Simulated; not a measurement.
# Br8Pa2, r2SCAN with spin-orbit coupling: a self-consistent calculation at fixed positions

Program: an electronic-structure code (development build), plane waves with its own PAW datasets. The cell is strained, with displaced atoms. It was generated, and needn't be a real material.

## Input

Lengths are in Å, energies in eV and positions fractional. Keys for the starting density, mixing and convergence are left out.

```yaml
crystal:
  lattice:
    - [-4.444172, 4.220434, 4.19038]
    - [4.285768, -4.093633, 3.874098]
    - [4.792374, 4.441835, -4.049763]
  atoms:
    - { symbol: Br, position: [0.352604, 0.82671, 0.575059] }
    - { symbol: Br, position: [0.774128, 0.774217, 0.388139] }
    - { symbol: Br, position: [0.754361, 0.783481, 0.945779] }
    - { symbol: Br, position: [0.80092, 0.34821, 0.033234] }
    - { symbol: Br, position: [0.628348, 0.187634, 0.455771] }
    - { symbol: Br, position: [0.175694, 0.634262, 0.964119] }
    - { symbol: Br, position: [0.261758, 0.188809, 0.08166] }
    - { symbol: Br, position: [0.226624, 0.312522, 0.560028] }
    - { symbol: Pa, position: [0.160357, 0.889769, 0.253019] }
    - { symbol: Pa, position: [0.825746, 0.099341, 0.735357] }
kpoints:
  mp_grid: { grid: [3, 3, 3], shift: [0.5, 0.5, 0.0] }
magnetization:
  noncollinear: true
  spin_orbit: true
scf:
  occupations: { method: fermi_dirac }
hamiltonian:
  pseudopotentials: { kind: paw_fr }
  xc: r2scan
basis:
  ecutwfc: 500
```

## Result

- Free energy: -49584.0289 eV per cell, -4958.4029 eV per atom (its zero depends on the PAW datasets)
- Energy extrapolated to zero smearing: -49583.8031 eV per cell
- Valence electrons: 82
- k-points at the start of the run: 14
- Spin: spinor wavefunctions, with every site's spin moment under 0.01 μB

Electrons near each atom are the smooth valence density's integral over a sphere (radii in Å: Br 1.40, Pa 1.40). The spheres may overlap, only waves up to 11 Å⁻¹ are summed, and the values aren't ionic charges.

| Atom | Electrons |
|---|---|
| Br 1 | 6.25 |
| Br 2 | 6.13 |
| Br 3 | 6.18 |
| Br 4 | 6.22 |
| Br 5 | 6.33 |
| Br 6 | 6.25 |
| Br 7 | 6.18 |
| Br 8 | 6.08 |
| Pa 9 | 9.72 |
| Pa 10 | 9.69 |

Long-wave Fourier components of the smooth valence density, as its integral over the cell times exp(-iG·r), in electrons:

| h k l | d, Å | Re | Im |
|---|---|---|---|
| 0 0 1 | 6.513 | 0.17 | -1.46 |
| 1 0 -1 | 6.144 | 19.1 | 2.28 |
| 1 -1 0 | 6.015 | -3.02 | 0.09 |
| 1 0 0 | 5.995 | 7.90 | 0.26 |
| 0 1 0 | 5.899 | 14.7 | 0.47 |
| 0 1 -1 | 5.794 | -14.6 | 3.03 |
| 1 -1 -1 | 4.526 | 19.1 | 0.13 |
| 1 -1 1 | 4.319 | -17.9 | -6.17 |
| 1 1 -1 | 4.028 | 4.45 | -3.67 |
| 1 0 -2 | 3.719 | 5.54 | -1.39 |
| 0 1 1 | 3.656 | -0.67 | 0.42 |
| 1 0 1 | 3.620 | -0.42 | 0.06 |
| 0 1 -2 | 3.581 | -0.89 | -1.66 |
| 2 -1 -1 | 3.570 | -3.90 | -1.67 |

A later search on this cell and these settings reached a state 40 meV per atom lower, so the state above isn't the ground state.
